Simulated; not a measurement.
# S8B4Ba2, PBE: a self-consistent calculation at fixed positions

Program: an electronic-structure code (development build), plane waves with its own PAW datasets. The cell is strained, with displaced atoms. It was generated, and needn't be a real material.

## Input

Lengths are in Å, energies in eV and positions fractional. Keys for the starting density, mixing and convergence are left out.

```yaml
crystal:
  lattice:
    - [6.617947, -0.025186, -0.005706]
    - [3.33872, -7.892033, -0.030622]
    - [2.152907, -0.028097, -5.625078]
  atoms:
    - { symbol: S, position: [0.288649, 0.031323, 0.760647] }
    - { symbol: S, position: [0.304273, 0.971967, 0.247868] }
    - { symbol: B, position: [0.859533, 0.748227, 0.597878] }
    - { symbol: B, position: [0.578484, 0.266403, 0.123635] }
    - { symbol: B, position: [0.429484, 0.042609, 0.948114] }
    - { symbol: B, position: [0.50185, 0.960122, 0.421347] }
    - { symbol: S, position: [0.417908, 0.27054, 0.940003] }
    - { symbol: S, position: [0.692529, 0.711447, 0.469198] }
    - { symbol: Ba, position: [0.909458, 0.305283, 0.521925] }
    - { symbol: Ba, position: [0.192248, 0.683827, 0.043681] }
    - { symbol: S, position: [0.687364, 0.093277, 0.325278] }
    - { symbol: S, position: [0.777678, 0.907498, 0.819322] }
    - { symbol: S, position: [0.141703, 0.576316, 0.593494] }
    - { symbol: S, position: [0.723926, 0.428084, 0.077668] }
kpoints:
  mp_grid: { grid: [3, 3, 3], shift: [0.5, 0.0, 0.5] }
magnetization:
  spin_polarized: false
scf:
  occupations: { method: fermi_dirac }
  lower_state_search: "off"
hamiltonian:
  pseudopotentials: { kind: paw }
  xc: pbe
basis:
  ecutwfc: 420
```

## Result

- Free energy: -19751.8800 eV per cell, -1410.8486 eV per atom (its zero depends on the PAW datasets)
- Energy extrapolated to zero smearing: -19751.8800 eV per cell
- Valence electrons: 80
- k-points at the start of the run: 14
- Spin: not polarised

Electrons near each atom are the smooth valence density's integral over a sphere (radii in Å: S 1.32, B 1.15, Ba 1.40). The spheres may overlap, only waves up to 11 Å⁻¹ are summed, and the values aren't ionic charges.

| Atom | Electrons |
|---|---|
| S 1 | 5.70 |
| S 2 | 5.68 |
| B 3 | 3.45 |
| B 4 | 3.21 |
| B 5 | 3.54 |
| B 6 | 3.07 |
| S 7 | 5.68 |
| S 8 | 5.70 |
| Ba 9 | 7.33 |
| Ba 10 | 7.33 |
| S 11 | 5.62 |
| S 12 | 5.55 |
| S 13 | 5.44 |
| S 14 | 5.38 |

Long-wave Fourier components of the smooth valence density, as the integral over the cell of the density times exp(-iG·r), in electrons:

| h k l | d, Å | Re | Im |
|---|---|---|---|
| 0 1 0 | 7.879 | 6.45 | -0.33 |
| 1 1 0 | 5.761 | -6.24 | 3.08 |
| 1 0 0 | 5.743 | -3.91 | 2.30 |
| 0 0 1 | 5.623 | 0.00 | -0.17 |
| 1 1 1 | 4.940 | 4.84 | 1.53 |
| 1 0 1 | 4.910 | -6.14 | -3.92 |
| 0 1 1 | 4.592 | -2.03 | -2.59 |
| 0 1 -1 | 4.562 | 2.44 | -2.61 |
| 1 2 0 | 4.011 | -13.8 | -6.31 |
| 1 -1 0 | 3.993 | -12.8 | -7.16 |
| 0 2 0 | 3.940 | -0.26 | -1.36 |
| 1 2 1 | 3.709 | -0.33 | 3.14 |
| 1 -1 1 | 3.671 | -0.99 | -4.11 |
| 1 0 -1 | 3.484 | -9.56 | -11.6 |

This state isn't known to be the ground state.
